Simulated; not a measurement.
# Ru4B4, a composed functional: a self-consistent calculation at fixed positions

Program: an electronic-structure code (development build), plane waves with its own PAW datasets. The cell is a known structure type with other elements put in, at an estimated volume. It was generated, and needn't be a real material.

## Input

Lengths are in Å, energies in eV and positions fractional. Keys for the starting density, mixing and convergence are left out.

```yaml
crystal:
  lattice:
    - [4.01309744, 0.0, 0.0]
    - [0.0, 4.01309744, 0.0]
    - [0.0, 0.0, 4.01309744]
  atoms:
    - { symbol: Ru, position: [0.138, 0.138, 0.138] }
    - { symbol: Ru, position: [0.362, 0.862, 0.638] }
    - { symbol: Ru, position: [0.638, 0.362, 0.862] }
    - { symbol: Ru, position: [0.862, 0.638, 0.362] }
    - { symbol: B, position: [0.846, 0.846, 0.846] }
    - { symbol: B, position: [0.654, 0.154, 0.346] }
    - { symbol: B, position: [0.346, 0.654, 0.154] }
    - { symbol: B, position: [0.154, 0.346, 0.654] }
kpoints:
  mp_grid: { grid: [5, 5, 5], shift: [0.0, 0.0, 0.0] }
magnetization:
  spin_polarized: false
scf:
  occupations: { method: fermi_dirac }
  lower_state_search: "off"
hamiltonian:
  pseudopotentials: { kind: paw }
  xc: { exchange: r2scan, correlation: pbesol }
basis:
  ecutwfc: 500
```

## Result

- Free energy: -24216.3177 eV per cell, -3027.0397 eV per atom (its zero depends on the PAW datasets)
- Energy extrapolated to zero smearing: -24216.2567 eV per cell
- Valence electrons: 76
- k-points at the start of the run: 11
- Spin: not polarised

Electrons near each atom are the smooth valence density's integral over a sphere (radii in Å: Ru 1.40, B 1.15). The spheres may overlap, only waves up to 11 Å⁻¹ are summed, and the values aren't ionic charges.

| Atom | Electrons |
|---|---|
| Ru 1 | 16.71 |
| Ru 2 | 16.71 |
| Ru 3 | 16.71 |
| Ru 4 | 16.71 |
| B 5 | 3.60 |
| B 6 | 3.60 |
| B 7 | 3.60 |
| B 8 | 3.60 |

Long-wave Fourier components of the smooth valence density, as its integral over the cell times exp(-iG·r), in electrons:

| h k l | d, Å | Re | Im |
|---|---|---|---|
| 0 1 1 | 2.838 | 0.00 | -15.8 |
| 0 1 -1 | 2.838 | 0.00 | -15.8 |
| 1 0 1 | 2.838 | 0.00 | -15.8 |
| 1 0 -1 | 2.838 | 0.00 | 15.8 |
| 1 1 0 | 2.838 | 0.00 | -15.8 |
| 1 -1 0 | 2.838 | 0.00 | -15.8 |
| 1 1 1 | 2.317 | 8.55 | 10.9 |
| 1 1 -1 | 2.317 | 8.55 | -10.9 |
| 1 -1 1 | 2.317 | 8.55 | -10.9 |
| 1 -1 -1 | 2.317 | 8.55 | 10.9 |
| 0 0 2 | 2.006 | -4.49 | 0.00 |
| 0 2 0 | 2.006 | -4.49 | 0.00 |
| 2 0 0 | 2.006 | -4.49 | 0.00 |
| 0 1 2 | 1.795 | 0.00 | -11.4 |

This state isn't known to be the ground state.
